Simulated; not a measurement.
# PbNiF6, r2SCAN: a self-consistent calculation at fixed positions

Program: an electronic-structure code (development build), plane waves with its own PAW datasets. The cell is strained, with displaced atoms. It was generated, and needn't be a real material.

## Input

Lengths are in Å, energies in eV and positions fractional. Keys for the starting density, mixing and convergence are left out.

```yaml
crystal:
  lattice:
    - [2.725874, 4.654855, 0.007459]
    - [-2.429805, 4.483919, 0.083893]
    - [-0.167153, -2.999013, 4.468825]
  atoms:
    - { symbol: Pb, position: [0.51556, 0.505525, 0.500783] }
    - { symbol: Ni, position: [0.991642, 0.018012, 0.009864] }
    - { symbol: F, position: [0.239201, 0.606145, 0.776367] }
    - { symbol: F, position: [0.925891, 0.242304, 0.728122] }
    - { symbol: F, position: [0.642916, 0.921195, 0.776649] }
    - { symbol: F, position: [0.74226, 0.417844, 0.251495] }
    - { symbol: F, position: [0.096637, 0.77389, 0.279044] }
    - { symbol: F, position: [0.362825, 0.083244, 0.2348] }
kpoints:
  mp_grid: { grid: [4, 4, 4], shift: [0.5, 0.5, 0.5] }
magnetization:
  spin_polarized: true
scf:
  occupations: { method: fermi_dirac }
hamiltonian:
  pseudopotentials: { kind: paw }
  xc: r2scan
basis:
  ecutwfc: 500
```

## Result

- Free energy: -22623.7149 eV per cell, -2827.9644 eV per atom (its zero depends on the PAW datasets)
- Energy extrapolated to zero smearing: -22623.7125 eV per cell
- Valence electrons: 74
- k-points at the start of the run: 32
- Spin: collinear
- Total spin moment of the cell: about 2.0 μB

Electrons near each atom are the smooth valence density's integral over a sphere (radii in Å: Pb 1.40, Ni 1.38, F 0.96). The spheres may overlap, only waves up to 11 Å⁻¹ are summed, and the values aren't ionic charges. The spin moments are the program's own, from other spheres that don't overlap.

| Atom | Electrons | Spin moment, μB |
|---|---|---|
| Pb 1 | 12.10 | 0.01 |
| Ni 2 | 17.82 | 1.66 |
| F 3 | 6.67 | 0.05 |
| F 4 | 6.73 | 0.04 |
| F 5 | 6.75 | 0.03 |
| F 6 | 6.76 | 0.03 |
| F 7 | 6.74 | 0.04 |
| F 8 | 6.72 | 0.04 |

Long-wave Fourier components of the smooth valence density, as its integral over the cell times exp(-iG·r), in electrons:

| h k l | d, Å | Re | Im |
|---|---|---|---|
| 0 0 1 | 4.497 | 6.05 | -0.97 |
| 1 0 0 | 4.343 | 8.40 | 1.07 |
| 1 1 -1 | 4.292 | 8.54 | 3.10 |
| 0 1 0 | 4.194 | 7.27 | -0.78 |
| 1 0 -1 | 3.838 | 24.2 | -0.99 |
| 1 1 0 | 3.818 | 25.8 | -2.65 |
| 0 1 -1 | 3.602 | 24.0 | -0.39 |
| 0 1 1 | 2.717 | 19.0 | -1.98 |
| 1 0 1 | 2.701 | 14.2 | -0.02 |
| 2 1 -1 | 2.697 | -0.36 | -0.38 |
| 1 1 -2 | 2.684 | 22.1 | -0.01 |
| 1 -1 0 | 2.573 | 6.91 | 0.99 |
| 1 2 -1 | 2.545 | 5.99 | -1.53 |
| 1 0 -2 | 2.346 | 2.99 | 2.83 |

This state isn't known to be the ground state.
